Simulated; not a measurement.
# Pd8Mn4, a composed functional: a self-consistent calculation at fixed positions

Program: an electronic-structure code (development build), plane waves with its own PAW datasets. The cell is a known structure type with other elements put in, at an estimated volume. It was generated, and needn't be a real material.

## Input

Lengths are in Å, energies in eV and positions fractional. Keys for the starting density, mixing and convergence are left out.

```yaml
crystal:
  lattice:
    - [5.943218, 0.0, 0.0]
    - [0.0, 4.364208, 0.0]
    - [0.0, 0.0, 8.158218]
  atoms:
    - { symbol: Pd, position: [0.167, 0.25, 0.577] }
    - { symbol: Pd, position: [0.333, 0.75, 0.077] }
    - { symbol: Pd, position: [0.667, 0.25, 0.923] }
    - { symbol: Pd, position: [0.833, 0.75, 0.423] }
    - { symbol: Pd, position: [0.026, 0.25, 0.2] }
    - { symbol: Pd, position: [0.474, 0.75, 0.7] }
    - { symbol: Pd, position: [0.526, 0.25, 0.3] }
    - { symbol: Pd, position: [0.974, 0.75, 0.8] }
    - { symbol: Mn, position: [0.73, 0.25, 0.6] }
    - { symbol: Mn, position: [0.77, 0.75, 0.1] }
    - { symbol: Mn, position: [0.23, 0.25, 0.9] }
    - { symbol: Mn, position: [0.27, 0.75, 0.4] }
kpoints:
  mp_grid: { grid: [3, 4, 3], shift: [0.0, 0.5, 0.0] }
magnetization:
  spin_polarized: false
scf:
  occupations: { method: fermi_dirac }
  lower_state_search: "off"
hamiltonian:
  pseudopotentials: { kind: paw }
  xc: { exchange: r2scan, correlation: pbesol }
basis:
  ecutwfc: 500
```

## Result

- Free energy: -71571.8711 eV per cell, -5964.3226 eV per atom (its zero depends on the PAW datasets)
- Energy extrapolated to zero smearing: -71571.4252 eV per cell
- Valence electrons: 204
- k-points at the start of the run: 8
- Spin: not polarised

Electrons near each atom are the smooth valence density's integral over a sphere (radii in Å: Pd 1.40, Mn 1.40). The spheres may overlap, only waves up to 11 Å⁻¹ are summed, and the values aren't ionic charges.

| Atom | Electrons |
|---|---|
| Pd 1 | 17.18 |
| Pd 2 | 17.18 |
| Pd 3 | 17.18 |
| Pd 4 | 17.18 |
| Pd 5 | 17.10 |
| Pd 6 | 17.10 |
| Pd 7 | 17.10 |
| Pd 8 | 17.10 |
| Mn 9 | 14.13 |
| Mn 10 | 14.13 |
| Mn 11 | 14.13 |
| Mn 12 | 14.13 |

Long-wave Fourier components of the smooth valence density, as its integral over the cell times exp(-iG·r), in electrons:

| h k l | d, Å | Re | Im |
|---|---|---|---|
| 1 0 1 | 4.804 | -3.01 | 0.00 |
| 1 0 -1 | 4.804 | -3.01 | 0.00 |
| 0 0 2 | 4.079 | 1.22 | 0.00 |
| 0 1 1 | 3.848 | 0.99 | 0.00 |
| 0 1 -1 | 3.848 | -0.99 | 0.00 |
| 1 0 2 | 3.363 | 0.67 | 0.00 |
| 1 0 -2 | 3.363 | -0.67 | 0.00 |
| 1 1 1 | 3.230 | 0.66 | 0.00 |
| 1 1 -1 | 3.230 | 0.66 | 0.00 |
| 1 -1 1 | 3.230 | -0.66 | 0.00 |
| 1 -1 -1 | 3.230 | -0.66 | 0.00 |
| 2 0 0 | 2.972 | -19.2 | 0.00 |
| 2 0 1 | 2.792 | 10.0 | 0.00 |
| 2 0 -1 | 2.792 | -10.0 | 0.00 |

This state isn't known to be the ground state.
